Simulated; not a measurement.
# As4KClO6, PBEsol: a self-consistent calculation at fixed positions

Program: an electronic-structure code (development build), plane waves with its own PAW datasets. The cell is a slab in vacuum. It was generated, and needn't be a real material.

## Input

Lengths are in Å, energies in eV and positions fractional. Keys for the starting density, mixing and convergence are left out.

```yaml
crystal:
  lattice:
    - [8.741689, 0.0, 0.0]
    - [0.132592, -5.13307, 0.0]
    - [0.0, 0.0, 13.593793]
  atoms:
    - { symbol: As, position: [0.283302, 0.426106, 0.16481] }
    - { symbol: As, position: [0.271547, 0.925406, 0.287376] }
    - { symbol: As, position: [0.694804, 0.420331, 0.166745] }
    - { symbol: As, position: [0.695085, 0.949216, 0.275385] }
    - { symbol: K, position: [0.984994, 0.937298, 0.053891] }
    - { symbol: Cl, position: [0.495686, 0.92362, 0.053823] }
    - { symbol: O, position: [0.175651, 0.167983, 0.229297] }
    - { symbol: O, position: [0.173584, 0.41812, 0.0577] }
    - { symbol: O, position: [0.16275, 0.681965, 0.220539] }
    - { symbol: O, position: [0.795735, 0.178317, 0.233931] }
    - { symbol: O, position: [0.820235, 0.664232, 0.224552] }
    - { symbol: O, position: [0.821019, 0.404656, 0.066816] }
kpoints:
  mp_grid: { grid: [2, 4, 1], shift: [0.0, 0.5, 0.0] }
magnetization:
  spin_polarized: false
scf:
  occupations: { method: gaussian, width: 0.0804 }
  lower_state_search: "off"
hamiltonian:
  pseudopotentials: { kind: paw }
  xc: pbesol
basis:
  ecutwfc: 420
```

## Result

- Free energy: -25187.8867 eV per cell, -2098.9906 eV per atom (its zero depends on the PAW datasets)
- Energy extrapolated to zero smearing: -25187.8819 eV per cell
- Valence electrons: 112
- k-points at the start of the run: 4
- Spin: not polarised

Electrons near each atom are the smooth valence density's integral over a sphere (radii in Å: As 1.40, K 1.40, Cl 1.28, O 0.95). The spheres may overlap, only waves up to 11 Å⁻¹ are summed, and the values aren't ionic charges.

| Atom | Electrons |
|---|---|
| As 1 | 15.03 |
| As 2 | 14.80 |
| As 3 | 15.22 |
| As 4 | 15.01 |
| K 5 | 7.78 |
| Cl 6 | 6.03 |
| O 7 | 5.78 |
| O 8 | 5.57 |
| O 9 | 5.69 |
| O 10 | 5.96 |
| O 11 | 5.61 |
| O 12 | 5.58 |

Long-wave Fourier components of the smooth valence density, as its integral over the cell times exp(-iG·r), in electrons:

| h k l | d, Å | Re | Im |
|---|---|---|---|
| 0 0 1 | 13.594 | 38.3 | -86.8 |
| 1 0 0 | 8.739 | 2.29 | 0.13 |
| 1 0 1 | 7.351 | 5.31 | 1.71 |
| 1 0 -1 | 7.351 | 4.56 | 0.31 |
| 0 0 2 | 6.797 | -40.8 | -36.7 |
| 1 0 2 | 5.365 | 6.69 | -4.04 |
| 1 0 -2 | 5.365 | 3.01 | 2.35 |
| 0 1 0 | 5.133 | 2.62 | -2.65 |
| 0 1 1 | 4.802 | -15.1 | -11.2 |
| 0 1 -1 | 4.802 | -12.8 | -4.22 |
| 0 0 3 | 4.531 | -9.07 | 18.7 |
| 1 1 0 | 4.477 | -0.04 | 0.24 |
| 1 -1 0 | 4.377 | -5.25 | 0.86 |
| 2 0 0 | 4.369 | -48.5 | -7.82 |

This state isn't known to be the ground state.
